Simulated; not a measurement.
# K2SrF5Mo, PBE: a self-consistent calculation at fixed positions

Program: an electronic-structure code (development build), plane waves with its own PAW datasets. The cell is a crystal's, with a point defect. It was generated, and needn't be a real material.

## Input

Lengths are in Å, energies in eV and positions fractional. Keys for the starting density, mixing and convergence are left out.

```yaml
crystal:
  lattice:
    - [-0.07669, 4.318351, 4.347704]
    - [4.34468, -0.068344, 4.339357]
    - [4.476017, 4.441342, -0.199681]
  atoms:
    - { symbol: K, position: [0.248824, 0.249293, 0.245431] }
    - { symbol: K, position: [0.747378, 0.751711, 0.743873] }
    - { symbol: Sr, position: [0.496243, 0.500487, 0.500861] }
    - { symbol: F, position: [0.765769, 0.237242, 0.240453] }
    - { symbol: F, position: [0.241344, 0.767744, 0.236771] }
    - { symbol: F, position: [0.244487, 0.763093, 0.755554] }
    - { symbol: F, position: [0.243568, 0.233552, 0.758251] }
    - { symbol: F, position: [0.766018, 0.755461, 0.240275] }
    - { symbol: Mo, position: [0.009644, 0.000415, 0.990709] }
kpoints:
  mp_grid: { grid: [4, 4, 4], shift: [0.5, 0.0, 0.0] }
magnetization:
  spin_polarized: false
scf:
  occupations: { method: fermi_dirac }
  lower_state_search: "off"
hamiltonian:
  pseudopotentials: { kind: paw }
  xc: pbe
basis:
  ecutwfc: 420
```

## Result

- Free energy: -15623.3544 eV per cell, -1735.9283 eV per atom (its zero depends on the PAW datasets)
- Energy extrapolated to zero smearing: -15623.1279 eV per cell
- Valence electrons: 77
- k-points at the start of the run: 32
- Spin: not polarised

Electrons near each atom are the smooth valence density's integral over a sphere (radii in Å: K 1.40, Sr 1.40, F 0.96, Mo 1.40). The spheres may overlap, only waves up to 11 Å⁻¹ are summed, and the values aren't ionic charges.

| Atom | Electrons |
|---|---|
| K 1 | 7.81 |
| K 2 | 7.81 |
| Sr 3 | 8.20 |
| F 4 | 6.71 |
| F 5 | 6.73 |
| F 6 | 6.72 |
| F 7 | 6.72 |
| F 8 | 6.70 |
| Mo 9 | 12.54 |

Long-wave Fourier components of the smooth valence density, as its integral over the cell times exp(-iG·r), in electrons:

| h k l | d, Å | Re | Im |
|---|---|---|---|
| 0 0 1 | 5.295 | 5.73 | -5.68 |
| 1 0 0 | 5.103 | 5.89 | -7.14 |
| 0 1 0 | 5.092 | 6.63 | 6.32 |
| 1 1 1 | 4.988 | 5.87 | -6.46 |
| 0 1 1 | 4.445 | 10.4 | 0.28 |
| 1 1 0 | 4.437 | 10.4 | -1.46 |
| 1 0 1 | 4.411 | 22.6 | -1.80 |
| 1 0 -1 | 3.216 | 7.10 | -0.30 |
| 0 1 -1 | 3.197 | 18.2 | -0.38 |
| 1 1 2 | 3.148 | 17.8 | 1.02 |
| 1 -1 0 | 3.114 | 17.7 | -1.40 |
| 1 2 1 | 3.070 | 6.51 | -0.31 |
| 2 1 1 | 3.063 | 17.3 | -0.49 |
| 1 1 -1 | 2.745 | 1.99 | 4.15 |

This state isn't known to be the ground state.
